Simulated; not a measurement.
# RhLa, PBE: a self-consistent calculation at fixed positions

Program: an electronic-structure code (development build), plane waves with its own PAW datasets. The system is an isolated atom, molecule or cluster in a periodic box.

## Input

Lengths are in Å, energies in eV and positions fractional. Keys for the starting density, mixing and convergence are left out.

```yaml
crystal:
  lattice:
    - [10.425834, 0.0, 0.0]
    - [0.0, 10.176829, 0.0]
    - [0.0, 0.0, 9.239979]
  atoms:
    - { symbol: Rh, position: [0.152059, 0.566656, 0.503518] }
    - { symbol: La, position: [0.370843, 0.498312, 0.299118] }
kpoints:
  mp_grid: { grid: [1, 1, 1], shift: [0.0, 0.0, 0.0] }
magnetization:
  spin_polarized: false
scf:
  occupations: { method: fermi_dirac }
  lower_state_search: "off"
hamiltonian:
  pseudopotentials: { kind: paw }
  xc: pbe
basis:
  ecutwfc: 420
```

## Result

- Free energy: -12646.6146 eV per cell, -6323.3073 eV per atom (its zero depends on the PAW datasets)
- Energy extrapolated to zero smearing: -12646.5040 eV per cell
- Valence electrons: 28
- k-points at the start of the run: 1
- Spin: not polarised

Electrons near each atom are the smooth valence density's integral over a sphere (radii in Å: Rh 1.40, La 1.40). The spheres may overlap, only waves up to 11 Å⁻¹ are summed, and the values aren't ionic charges.

| Atom | Electrons |
|---|---|
| Rh 1 | 15.82 |
| La 2 | 8.12 |

Long-wave Fourier components of the smooth valence density, as its integral over the cell times exp(-iG·r), in electrons:

| h k l | d, Å | Re | Im |
|---|---|---|---|
| 1 0 0 | 10.426 | 2.96 | -20.6 |
| 0 1 0 | 10.177 | -24.6 | 6.60 |
| 0 0 1 | 9.240 | -19.2 | -8.56 |
| 1 1 0 | 7.282 | 2.87 | 21.9 |
| 1 -1 0 | 7.282 | -7.56 | 14.5 |
| 1 0 1 | 6.915 | -12.8 | 20.4 |
| 1 0 -1 | 6.915 | -1.54 | 9.28 |
| 0 1 1 | 6.841 | 16.7 | 1.49 |
| 0 1 -1 | 6.841 | 17.0 | -14.1 |
| 1 1 1 | 5.720 | 6.42 | -21.5 |
| 1 1 -1 | 5.720 | -3.92 | -11.4 |
| 1 -1 1 | 5.720 | 16.3 | -14.8 |
| 1 -1 -1 | 5.720 | 6.04 | -4.40 |
| 2 0 0 | 5.213 | -5.54 | -6.39 |

This state isn't known to be the ground state.
